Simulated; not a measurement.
# Rh3Nb3As3, a composed functional: a self-consistent calculation at fixed positions

Program: an electronic-structure code (development build), plane waves with its own PAW datasets. The cell is a known structure type with other elements put in, then strained and with its atoms displaced. It was generated, and needn't be a real material.

## Input

Lengths are in Å, energies in eV and positions fractional. Keys for the starting density, mixing and convergence are left out.

```yaml
crystal:
  lattice:
    - [6.656582, 0.015054, -0.013822]
    - [-3.315254, 5.764736, 0.003599]
    - [-0.00805, -0.002227, 3.877384]
  atoms:
    - { symbol: Rh, position: [0.235917, 0.998673, 0.047861] }
    - { symbol: Rh, position: [0.71795, 0.752655, 0.980788] }
    - { symbol: Rh, position: [0.997501, 0.266088, 0.970523] }
    - { symbol: Nb, position: [0.613467, 0.031049, 0.481849] }
    - { symbol: Nb, position: [0.425974, 0.424787, 0.550569] }
    - { symbol: Nb, position: [0.003587, 0.595486, 0.498024] }
    - { symbol: As, position: [0.990719, 0.999317, 0.471836] }
    - { symbol: As, position: [0.365537, 0.687908, 0.02669] }
    - { symbol: As, position: [0.703842, 0.361094, 0.017025] }
kpoints:
  mp_grid: { grid: [3, 3, 5], shift: [0.0, 0.0, 0.0] }
magnetization:
  spin_polarized: false
scf:
  occupations: { method: fermi_dirac, width: 0.0325 }
  lower_state_search: "off"
hamiltonian:
  pseudopotentials: { kind: paw }
  xc: { exchange: slater, correlation: pbe }
basis:
  ecutwfc: 420
```

## Result

- Free energy: -46092.0146 eV per cell, -5121.3350 eV per atom (its zero depends on the PAW datasets)
- Energy extrapolated to zero smearing: -46092.0021 eV per cell
- Valence electrons: 135
- k-points at the start of the run: 23
- Spin: not polarised

Electrons near each atom are the smooth valence density's integral over a sphere (radii in Å: Rh 1.40, Nb 1.40, As 1.40). The spheres may overlap, only waves up to 11 Å⁻¹ are summed, and the values aren't ionic charges.

| Atom | Electrons |
|---|---|
| Rh 1 | 16.31 |
| Rh 2 | 16.64 |
| Rh 3 | 16.44 |
| Nb 4 | 11.23 |
| Nb 5 | 11.15 |
| Nb 6 | 11.21 |
| As 7 | 14.53 |
| As 8 | 14.64 |
| As 9 | 14.54 |

Long-wave Fourier components of the smooth valence density, as its integral over the cell times exp(-iG·r), in electrons:

| h k l | d, Å | Re | Im |
|---|---|---|---|
| 1 0 0 | 5.778 | 6.94 | 5.50 |
| 0 1 0 | 5.772 | 5.51 | 1.44 |
| 1 -1 0 | 5.755 | 6.55 | 4.09 |
| 0 0 1 | 3.877 | 23.6 | -3.51 |
| 1 1 0 | 3.338 | 13.0 | -16.1 |
| 2 -1 0 | 3.328 | 2.70 | 1.05 |
| 1 -2 0 | 3.325 | 13.2 | -10.2 |
| 1 0 -1 | 3.226 | -2.71 | 0.92 |
| 0 1 -1 | 3.220 | -8.50 | 9.06 |
| 1 -1 -1 | 3.220 | 0.03 | -0.30 |
| 0 1 1 | 3.217 | -3.64 | -4.59 |
| 1 0 1 | 3.213 | -9.29 | 0.23 |
| 1 -1 1 | 3.211 | -9.22 | 6.62 |
| 2 0 0 | 2.889 | 2.10 | -1.61 |

This state isn't known to be the ground state.
